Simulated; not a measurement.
# P4Si2Mg2, r2SCAN: a self-consistent calculation at fixed positions

Program: an electronic-structure code (development build), plane waves with its own PAW datasets. The cell is strained, with displaced atoms. It was generated, and needn't be a real material.

## Input

Lengths are in Å, energies in eV and positions fractional. Keys for the starting density, mixing and convergence are left out.

```yaml
crystal:
  lattice:
    - [-0.034807, 5.616434, 0.192923]
    - [5.800529, -0.034807, -0.043994]
    - [2.921632, 2.620795, -5.014419]
  atoms:
    - { symbol: P, position: [0.673311, 0.133062, 0.240125] }
    - { symbol: P, position: [0.857115, 0.917933, 0.742813] }
    - { symbol: P, position: [0.091261, 0.648974, 0.210986] }
    - { symbol: P, position: [0.387223, 0.349917, 0.734105] }
    - { symbol: Si, position: [0.987323, 0.010216, 0.010113] }
    - { symbol: Si, position: [0.732374, 0.262156, 0.512957] }
    - { symbol: Mg, position: [0.240242, 0.736782, 0.510631] }
    - { symbol: Mg, position: [0.472381, 0.505267, 0.024399] }
kpoints:
  mp_grid: { grid: [4, 4, 4], shift: [0.5, 0.0, 0.5] }
magnetization:
  spin_polarized: false
scf:
  occupations: { method: fermi_dirac }
  lower_state_search: "off"
hamiltonian:
  pseudopotentials: { kind: paw }
  xc: r2scan
basis:
  ecutwfc: 500
```

## Result

- Free energy: -8170.9550 eV per cell, -1021.3694 eV per atom (its zero depends on the PAW datasets)
- Energy extrapolated to zero smearing: -8170.9549 eV per cell
- Valence electrons: 48
- k-points at the start of the run: 32
- Spin: not polarised

Electrons near each atom are the smooth valence density's integral over a sphere (radii in Å: P 1.39, Si 1.40, Mg 1.40). The spheres may overlap, only waves up to 11 Å⁻¹ are summed, and the values aren't ionic charges.

| Atom | Electrons |
|---|---|
| P 1 | 4.77 |
| P 2 | 4.74 |
| P 3 | 4.83 |
| P 4 | 4.80 |
| Si 5 | 3.71 |
| Si 6 | 3.72 |
| Mg 7 | 9.00 |
| Mg 8 | 9.09 |

Long-wave Fourier components of the smooth valence density, as the integral over the cell of the density times exp(-iG·r), in electrons:

| h k l | d, Å | Re | Im |
|---|---|---|---|
| 0 0 1 | 5.080 | 0.51 | -0.59 |
| 0 1 1 | 5.069 | -4.40 | -3.39 |
| 1 0 0 | 5.055 | -4.85 | -5.60 |
| 0 1 0 | 5.005 | -5.64 | 5.27 |
| 1 0 1 | 4.774 | -4.44 | 4.10 |
| 1 -1 0 | 4.054 | -0.19 | 1.85 |
| 1 1 1 | 4.008 | -0.15 | -0.86 |
| 1 -1 -1 | 3.264 | 16.2 | -5.09 |
| 1 1 0 | 3.207 | 17.7 | 10.5 |
| 1 1 2 | 3.090 | 17.4 | -8.82 |
| 1 -1 1 | 3.081 | 15.0 | 7.26 |
| 1 0 -1 | 2.989 | -6.49 | 4.86 |
| 0 1 2 | 2.943 | -6.17 | 9.28 |
| 0 1 -1 | 2.906 | -5.87 | -6.84 |

This state isn't known to be the ground state.
